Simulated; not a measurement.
# La2O2Se, r2SCAN: a self-consistent calculation at fixed positions

Program: an electronic-structure code (development build), plane waves with its own PAW datasets. The cell is a known structure type with other elements put in, at an estimated volume, with no exact symmetry. It was generated, and needn't be a real material.

## Input

Lengths are in Å, energies in eV and positions fractional. Keys for the starting density, mixing and convergence are left out.

```yaml
crystal:
  lattice:
    - [2.05925965, 3.52881678, -0.01340286]
    - [-2.15307359, 3.58298081, -0.05890711]
    - [0.07964835, -0.07307371, 7.09327787]
  atoms:
    - { symbol: La, position: [0.335007, 0.317948, 0.29718] }
    - { symbol: La, position: [0.669747, 0.675637, 0.705123] }
    - { symbol: O, position: [0.335795, 0.3318, 0.614339] }
    - { symbol: O, position: [0.663851, 0.656747, 0.385002] }
    - { symbol: Se, position: [0.995608, 0.998084, 0.996545] }
kpoints:
  mp_grid: { grid: [5, 5, 3], shift: [0.5, 0.0, 0.5] }
magnetization:
  spin_polarized: false
scf:
  occupations: { method: fermi_dirac }
  lower_state_search: "off"
hamiltonian:
  pseudopotentials: { kind: paw }
  xc: r2scan
basis:
  ecutwfc: 500
```

## Result

- Free energy: -19156.2656 eV per cell, -3831.2531 eV per atom (its zero depends on the PAW datasets)
- Energy extrapolated to zero smearing: -19156.2656 eV per cell
- Valence electrons: 50
- k-points at the start of the run: 38
- Spin: not polarised

Electrons near each atom are the smooth valence density's integral over a sphere (radii in Å: La 1.40, O 0.95, Se 1.40). The spheres may overlap, only waves up to 11 Å⁻¹ are summed, and the values aren't ionic charges.

| Atom | Electrons |
|---|---|
| La 1 | 8.23 |
| La 2 | 8.22 |
| O 3 | 5.72 |
| O 4 | 5.72 |
| Se 5 | 15.16 |

Long-wave Fourier components of the smooth valence density, as the integral over the cell of the density times exp(-iG·r), in electrons:

| h k l | d, Å | Re | Im |
|---|---|---|---|
| 0 0 1 | 7.091 | 1.23 | 0.35 |
| 0 1 0 | 3.664 | 2.26 | -0.14 |
| 1 0 0 | 3.583 | 1.70 | 0.41 |
| 1 1 0 | 3.554 | 1.50 | 0.27 |
| 0 0 2 | 3.546 | 4.85 | 0.66 |
| 0 1 -1 | 3.295 | 19.3 | 0.08 |
| 0 1 1 | 3.217 | 14.0 | 0.66 |
| 1 0 1 | 3.208 | 14.5 | 0.74 |
| 1 1 -1 | 3.203 | 14.8 | 0.45 |
| 1 0 -1 | 3.187 | 18.4 | 0.00 |
| 1 1 1 | 3.152 | 17.4 | 0.60 |
| 0 1 -2 | 2.586 | 15.3 | -0.14 |
| 1 1 -2 | 2.536 | 7.48 | -0.18 |
| 1 0 2 | 2.531 | 7.38 | 0.49 |

This state isn't known to be the ground state.
